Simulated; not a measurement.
# COH2, PBE: a self-consistent calculation at fixed positions

Program: an electronic-structure code (development build), plane waves with its own PAW datasets. The system is an isolated atom, molecule or cluster in a periodic box.

## Input

Lengths are in Å, energies in eV and positions fractional. Keys for the starting density, mixing and convergence are left out.

```yaml
crystal:
  lattice:
    - [9.491466, 0.0, 0.0]
    - [0.0, 10.265804, 0.0]
    - [0.0, 0.0, 9.850313]
  atoms:
    - { symbol: C, position: [0.500144172, 0.516868314, 0.502660361] }
    - { symbol: O, position: [0.439973659, 0.593213087, 0.57605459] }
    - { symbol: H, position: [0.560026341, 0.554072446, 0.42394541] }
    - { symbol: H, position: [0.46311564, 0.406786913, 0.506417845] }
kpoints:
  mp_grid: { grid: [1, 1, 1], shift: [0.0, 0.0, 0.0] }
magnetization:
  spin_polarized: false
scf:
  occupations: { method: fermi_dirac, width: 0.0241 }
  lower_state_search: "off"
hamiltonian:
  pseudopotentials: { kind: paw }
  xc: pbe
basis:
  ecutwfc: 420
```

## Result

- Free energy: -848.6166 eV per cell, -212.1541 eV per atom (its zero depends on the PAW datasets)
- Energy extrapolated to zero smearing: -848.6166 eV per cell
- Valence electrons: 12
- k-points at the start of the run: 1
- Spin: not polarised

Electrons near each atom are the smooth valence density's integral over a sphere (radii in Å: C 1.06, O 0.95, H 0.66). The spheres may overlap, only waves up to 11 Å⁻¹ are summed, and the values aren't ionic charges.

| Atom | Electrons |
|---|---|
| C 1 | 5.04 |
| O 2 | 5.91 |
| H 3 | 0.95 |
| H 4 | 0.78 |

Long-wave Fourier components of the smooth valence density, as its integral over the cell times exp(-iG·r), in electrons:

| h k l | d, Å | Re | Im |
|---|---|---|---|
| 0 1 0 | 10.266 | -10.3 | 3.54 |
| 0 0 1 | 9.850 | -10.7 | 2.50 |
| 1 0 0 | 9.492 | -11.0 | -2.12 |
| 0 1 1 | 7.108 | 7.85 | -4.99 |
| 0 1 -1 | 7.108 | 10.6 | -1.05 |
| 1 1 0 | 6.969 | 10.4 | -1.50 |
| 1 -1 0 | 6.969 | 8.42 | 4.84 |
| 1 0 1 | 6.835 | 11.0 | -0.41 |
| 1 0 -1 | 6.835 | 8.64 | 4.05 |
| 1 1 1 | 5.689 | -9.04 | 3.60 |
| 1 1 -1 | 5.689 | -9.57 | -1.08 |
| 1 -1 1 | 5.689 | -9.82 | -2.97 |
| 1 -1 -1 | 5.689 | -5.43 | -5.32 |
| 0 2 0 | 5.133 | 6.16 | -5.47 |

This state isn't known to be the ground state.
